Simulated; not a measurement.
# Mg2S2O6, PBE: a self-consistent calculation at fixed positions

Program: an electronic-structure code (development build), plane waves with its own PAW datasets. The cell is a crystal's, with a point defect. It was generated, and needn't be a real material. It carries a charge of -1 e.

## Input

Lengths are in Å, energies in eV and positions fractional. Keys for the starting density, mixing and convergence are left out.

```yaml
crystal:
  lattice:
    - [5.386032, -0.005433, -0.096069]
    - [-2.697721, 4.53068, 0.034489]
    - [-2.782638, 1.497701, 4.81993]
  atoms:
    - { symbol: Mg, position: [0.372112, 0.646622, 0.068658] }
    - { symbol: Mg, position: [0.642073, 0.370376, 0.913975] }
    - { symbol: S, position: [0.137329, 0.858596, 0.428081] }
    - { symbol: O, position: [0.870372, 0.17308, 0.540915] }
    - { symbol: O, position: [0.557905, 0.749014, 0.729672] }
    - { symbol: S, position: [0.179454, 0.011181, 0.733326] }
    - { symbol: O, position: [0.92209, 0.42471, 0.716642] }
    - { symbol: O, position: [0.423797, 0.272315, 0.211305] }
    - { symbol: O, position: [0.806197, 0.971901, 0.258694] }
    - { symbol: O, position: [0.058161, 0.570613, 0.266293] }
kpoints:
  mp_grid: { grid: [4, 4, 4], shift: [0.5, 0.5, 0.5] }
magnetization:
  spin_polarized: true
scf:
  occupations: { method: fermi_dirac }
hamiltonian:
  pseudopotentials: { kind: paw }
  xc: pbe
total_charge: -1
basis:
  ecutwfc: 420
```

## Result

- Free energy: -9037.9549 eV per cell, -903.7955 eV per atom (its zero depends on the PAW datasets)
- Energy extrapolated to zero smearing: -9037.8797 eV per cell
- Valence electrons: 69
- k-points at the start of the run: 32
- Spin: collinear
- Total spin moment of the cell: about 1.4 μB

Electrons near each atom are the smooth valence density's integral over a sphere (radii in Å: Mg 1.40, S 1.32, O 0.95). The spheres may overlap, only waves up to 11 Å⁻¹ are summed, and the values aren't ionic charges. The spin moments are the program's own, from other spheres that don't overlap.

| Atom | Electrons | Spin moment, μB |
|---|---|---|
| Mg 1 | 9.70 | 0.00 |
| Mg 2 | 9.52 | 0.00 |
| S 3 | 5.60 | 0.01 |
| O 4 | 5.33 | 0.53 |
| O 5 | 5.54 | 0.28 |
| S 6 | 5.74 | 0.01 |
| O 7 | 5.47 | 0.20 |
| O 8 | 5.60 | 0.03 |
| O 9 | 5.65 | 0.03 |
| O 10 | 5.57 | 0.17 |

Long-wave Fourier components of the smooth valence density, as the integral over the cell of the density times exp(-iG·r), in electrons:

| h k l | d, Å | Re | Im |
|---|---|---|---|
| 0 0 1 | 4.774 | 4.33 | -0.74 |
| 1 -1 -1 | 4.444 | -1.31 | -0.50 |
| 1 0 0 | 4.356 | -1.56 | 2.63 |
| 0 1 0 | 4.325 | -6.86 | -0.46 |
| 1 0 -1 | 3.946 | -8.78 | -0.76 |
| 1 -1 0 | 3.840 | -5.38 | 2.61 |
| 0 1 1 | 3.817 | -9.04 | -0.77 |
| 1 -1 -2 | 2.872 | -14.8 | 1.66 |
| 0 1 -1 | 2.817 | -12.9 | 3.30 |
| 1 0 1 | 2.785 | -20.5 | -3.52 |
| 2 -1 -1 | 2.692 | 7.16 | -3.10 |
| 1 -2 -1 | 2.635 | 5.06 | 2.31 |
| 1 1 0 | 2.630 | 12.3 | -0.41 |
| 1 0 -2 | 2.473 | 1.94 | -2.48 |

This state isn't known to be the ground state.
